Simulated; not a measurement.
# Cl8Sm4Br, a composed functional: a self-consistent calculation at fixed positions

Program: an electronic-structure code (development build), plane waves with its own PAW datasets. The cell is a crystal's, with a point defect. It was generated, and needn't be a real material.

## Input

Lengths are in Å, energies in eV and positions fractional. Keys for the starting density, mixing and convergence are left out.

```yaml
crystal:
  lattice:
    - [9.49605, -0.168347, 0.255412]
    - [-0.141308, 7.728861, -0.052802]
    - [0.127777, -0.03147, 4.887764]
  atoms:
    - { symbol: Cl, position: [0.831093, 0.01633, 0.241233] }
    - { symbol: Cl, position: [0.176061, 0.97307, 0.749246] }
    - { symbol: Cl, position: [0.330478, 0.471124, 0.743411] }
    - { symbol: Cl, position: [0.666922, 0.516915, 0.242135] }
    - { symbol: Cl, position: [0.431684, 0.140163, 0.23096] }
    - { symbol: Cl, position: [0.566097, 0.84887, 0.746989] }
    - { symbol: Cl, position: [0.931444, 0.36268, 0.747169] }
    - { symbol: Cl, position: [0.077688, 0.641389, 0.242727] }
    - { symbol: Sm, position: [0.110097, 0.260366, 0.26398] }
    - { symbol: Sm, position: [0.878476, 0.755339, 0.752754] }
    - { symbol: Sm, position: [0.62538, 0.25203, 0.757977] }
    - { symbol: Sm, position: [0.379649, 0.746679, 0.247287] }
    - { symbol: Br, position: [0.833766, 0.342894, 0.372467] }
kpoints:
  mp_grid: { grid: [2, 3, 4], shift: [0.5, 0.0, 0.5] }
magnetization:
  spin_polarized: false
scf:
  occupations: { method: fermi_dirac }
  lower_state_search: "off"
hamiltonian:
  pseudopotentials: { kind: paw }
  xc: { exchange: { pbe: 0.21, b88: 0.79 }, correlation: pbe }
basis:
  ecutwfc: 420
```

## Result

- Free energy: -44518.8840 eV per cell, -3424.5295 eV per atom (its zero depends on the PAW datasets)
- Energy extrapolated to zero smearing: -44517.2349 eV per cell
- Valence electrons: 127
- k-points at the start of the run: 12
- Spin: not polarised

Electrons near each atom are the smooth valence density's integral over a sphere (radii in Å: Cl 1.28, Sm 1.40, Br 1.40). The spheres may overlap, only waves up to 11 Å⁻¹ are summed, and the values aren't ionic charges.

| Atom | Electrons |
|---|---|
| Cl 1 | 6.24 |
| Cl 2 | 6.18 |
| Cl 3 | 6.18 |
| Cl 4 | 6.35 |
| Cl 5 | 6.22 |
| Cl 6 | 6.22 |
| Cl 7 | 6.50 |
| Cl 8 | 6.23 |
| Sm 9 | 13.67 |
| Sm 10 | 13.60 |
| Sm 11 | 13.67 |
| Sm 12 | 13.59 |
| Br 13 | 6.81 |

Long-wave Fourier components of the smooth valence density, as its integral over the cell times exp(-iG·r), in electrons:

| h k l | d, Å | Re | Im |
|---|---|---|---|
| 1 0 0 | 9.482 | 3.55 | 6.02 |
| 0 1 0 | 7.725 | -4.66 | -4.80 |
| 1 -1 0 | 6.096 | -8.84 | 1.35 |
| 1 1 0 | 5.887 | 1.33 | -5.00 |
| 0 0 1 | 4.882 | -2.42 | -3.62 |
| 2 0 0 | 4.741 | 3.12 | 4.27 |
| 1 0 1 | 4.437 | -22.0 | -3.55 |
| 1 0 -1 | 4.250 | 15.6 | 0.58 |
| 0 1 -1 | 4.149 | 4.95 | 0.50 |
| 2 -1 0 | 4.106 | 27.3 | -1.05 |
| 0 1 1 | 4.105 | -0.59 | 5.63 |
| 2 1 0 | 3.978 | -25.5 | 0.56 |
| 1 -1 1 | 3.894 | 21.9 | 2.37 |
| 0 2 0 | 3.862 | -30.3 | 6.91 |

This state isn't known to be the ground state.
